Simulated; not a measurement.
# N2F6H6Ga2, a composed functional: a self-consistent calculation at fixed positions

Program: an electronic-structure code (development build), plane waves with its own PAW datasets. The cell is strained, with displaced atoms. It was generated, and needn't be a real material.

## Input

Lengths are in Å, energies in eV and positions fractional. Keys for the starting density, mixing and convergence are left out.

```yaml
crystal:
  lattice:
    - [-5.644676, 0.071935, 0.021205]
    - [0.071935, -5.5049, 0.001154]
    - [-0.055175, 2.751405, 5.087361]
  atoms:
    - { symbol: "N", position: [0.767091, 0.349812, 0.1895] }
    - { symbol: "N", position: [0.228531, 0.849639, 0.186712] }
    - { symbol: F, position: [0.716329, 0.956575, 0.413902] }
    - { symbol: F, position: [0.275574, 0.46003, 0.408441] }
    - { symbol: F, position: [0.499508, 0.406791, 0.818168] }
    - { symbol: F, position: [0.502966, 0.901937, 0.810718] }
    - { symbol: H, position: [0.717392, 0.548286, 0.269639] }
    - { symbol: H, position: [0.291421, 0.723738, 0.263341] }
    - { symbol: H, position: [0.281405, 0.040931, 0.268279] }
    - { symbol: H, position: [0.717676, 0.218695, 0.269121] }
    - { symbol: Ga, position: [0.746106, 0.151386, 0.801567] }
    - { symbol: Ga, position: [0.249188, 0.657155, 0.804647] }
    - { symbol: H, position: [0.942794, 0.372938, 0.239803] }
    - { symbol: H, position: [0.058252, 0.86615, 0.234576] }
    - { symbol: F, position: [0.998882, 0.374119, 0.771363] }
    - { symbol: F, position: [0.004866, 0.87733, 0.770645] }
kpoints:
  mp_grid: { grid: [3, 4, 4], shift: [0.0, 0.0, 0.5] }
magnetization:
  spin_polarized: false
scf:
  occupations: { method: fermi_dirac }
  lower_state_search: "off"
hamiltonian:
  pseudopotentials: { kind: paw }
  xc: { exchange: r2scan, correlation: pbesol }
basis:
  ecutwfc: 500
```

## Result

- Free energy: -13336.4371 eV per cell, -833.5273 eV per atom (its zero depends on the PAW datasets)
- Energy extrapolated to zero smearing: -13336.4371 eV per cell
- Valence electrons: 84
- k-points at the start of the run: 24
- Spin: not polarised

Electrons near each atom are the smooth valence density's integral over a sphere (radii in Å: N 1.02, F 0.96, H 0.66, Ga 1.40). The spheres may overlap, only waves up to 11 Å⁻¹ are summed, and the values aren't ionic charges.

| Atom | Electrons |
|---|---|
| N 1 | 5.53 |
| N 2 | 5.62 |
| F 3 | 6.73 |
| F 4 | 6.72 |
| F 5 | 6.78 |
| F 6 | 6.80 |
| H 7 | 0.96 |
| H 8 | 0.87 |
| H 9 | 1.04 |
| H 10 | 0.87 |
| Ga 11 | 12.57 |
| Ga 12 | 12.54 |
| H 13 | 0.95 |
| H 14 | 1.02 |
| F 15 | 6.79 |
| F 16 | 6.78 |

Long-wave Fourier components of the smooth valence density, as its integral over the cell times exp(-iG·r), in electrons:

| h k l | d, Å | Re | Im |
|---|---|---|---|
| 1 0 0 | 5.643 | -0.82 | -0.11 |
| 0 0 1 | 5.088 | 6.05 | 25.8 |
| 0 1 0 | 4.842 | 0.25 | 0.47 |
| 0 1 -1 | 4.840 | -0.09 | -0.60 |
| 1 0 1 | 3.793 | -0.99 | 0.03 |
| 1 0 -1 | 3.765 | -0.61 | -0.67 |
| 1 -1 1 | 3.722 | -19.7 | -17.8 |
| 1 -1 0 | 3.710 | -21.0 | 16.5 |
| 1 1 0 | 3.640 | 20.4 | 16.4 |
| 1 1 -1 | 3.627 | 20.4 | -17.2 |
| 0 1 1 | 2.888 | -0.45 | 0.56 |
| 0 1 -2 | 2.887 | -0.19 | 0.57 |
| 2 0 0 | 2.822 | -13.5 | -1.59 |
| 0 2 -1 | 2.752 | -13.5 | 3.13 |

This state isn't known to be the ground state.
